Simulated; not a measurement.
# Ir6P6Ca3, PBEsol +U: a self-consistent calculation at fixed positions

Program: an electronic-structure code (development build), plane waves with its own PAW datasets. The cell is disordered. It was generated, and needn't be a real material.

## Input

Lengths are in Å, energies in eV and positions fractional. Keys for the starting density, mixing and convergence are left out.

```yaml
crystal:
  lattice:
    - [7.463125, 0.393872, -0.09548]
    - [0.601024, 5.695406, 0.664211]
    - [-0.814959, -0.743456, 6.437687]
  atoms:
    - { symbol: Ir, position: [0.208459, 0.920374, 0.751097] }
    - { symbol: Ir, position: [0.028842, 0.264579, 0.959757] }
    - { symbol: Ir, position: [0.902352, 0.848168, 0.904056] }
    - { symbol: Ir, position: [0.229844, 0.407465, 0.572866] }
    - { symbol: Ir, position: [0.644042, 0.863955, 0.403411] }
    - { symbol: Ir, position: [0.867978, 0.512635, 0.61966] }
    - { symbol: P, position: [0.490125, 0.676313, 0.658545] }
    - { symbol: P, position: [0.323031, 0.016606, 0.425264] }
    - { symbol: P, position: [0.671321, 0.166342, 0.146277] }
    - { symbol: P, position: [0.955806, 0.291285, 0.315731] }
    - { symbol: P, position: [0.418363, 0.951597, 0.082131] }
    - { symbol: P, position: [0.582091, 0.452416, 0.372055] }
    - { symbol: Ca, position: [0.608348, 0.211611, 0.729954] }
    - { symbol: Ca, position: [0.022168, 0.813677, 0.344473] }
    - { symbol: Ca, position: [0.349431, 0.504189, 0.011519] }
kpoints:
  mp_grid: { grid: [3, 3, 3], shift: [0.5, 0.0, 0.0] }
magnetization:
  spin_polarized: false
scf:
  occupations: { method: fermi_dirac, width: 0.0641 }
  lower_state_search: "off"
hamiltonian:
  pseudopotentials: { kind: paw }
  xc: pbesol
  hubbard:
    projectors: all-electron-ortho-atomic
    sites: [{ species: Ir, l: d, u_eff: 2.72 }]
basis:
  ecutwfc: 420
```

## Result

- Free energy: -80602.3610 eV per cell, -5373.4907 eV per atom (its zero depends on the PAW datasets)
- Energy extrapolated to zero smearing: -80602.2932 eV per cell
- Valence electrons: 162
- k-points at the start of the run: 14
- Spin: not polarised

Electrons near each atom are the smooth valence density's integral over a sphere (radii in Å: Ir 1.40, P 1.39, Ca 1.40). The spheres may overlap, only waves up to 11 Å⁻¹ are summed, and the values aren't ionic charges.

| Atom | Electrons |
|---|---|
| Ir 1 | 16.02 |
| Ir 2 | 15.85 |
| Ir 3 | 15.80 |
| Ir 4 | 15.94 |
| Ir 5 | 16.21 |
| Ir 6 | 16.02 |
| P 7 | 4.69 |
| P 8 | 4.73 |
| P 9 | 4.73 |
| P 10 | 4.58 |
| P 11 | 4.56 |
| P 12 | 4.74 |
| Ca 13 | 8.75 |
| Ca 14 | 8.72 |
| Ca 15 | 8.66 |

Eigenvalues of the Hubbard occupation matrices (for one spin):

- Ir 1 5d: 0.76 0.77 0.81 0.86 0.91
- Ir 2 5d: 0.70 0.79 0.81 0.89 0.91
- Ir 3 5d: 0.69 0.79 0.87 0.89 0.92
- Ir 4 5d: 0.70 0.80 0.87 0.88 0.92
- Ir 5 5d: 0.72 0.78 0.81 0.89 0.93
- Ir 6 5d: 0.74 0.75 0.78 0.88 0.92

Long-wave Fourier components of the smooth valence density, as the integral over the cell of the density times exp(-iG·r), in electrons:

| h k l | d, Å | Re | Im |
|---|---|---|---|
| 1 0 0 | 7.308 | 20.2 | -2.55 |
| 0 0 1 | 6.464 | -11.3 | 26.4 |
| 0 1 0 | 5.696 | 2.69 | 4.43 |
| 1 0 -1 | 5.227 | 2.48 | -18.0 |
| 1 1 0 | 4.872 | -12.3 | 2.70 |
| 1 0 1 | 4.531 | 23.5 | 8.24 |
| 0 1 1 | 4.296 | 16.3 | -14.5 |
| 0 1 -1 | 4.251 | 7.64 | -3.33 |
| 1 -1 0 | 4.189 | 5.53 | 4.53 |
| 1 1 -1 | 4.063 | 16.0 | -2.86 |
| 1 1 1 | 3.739 | 24.5 | 5.60 |
| 1 -1 -1 | 3.669 | -7.21 | 8.90 |
| 2 0 0 | 3.654 | -0.69 | -2.11 |
| 2 0 -1 | 3.396 | 26.1 | 27.6 |

This state isn't known to be the ground state.
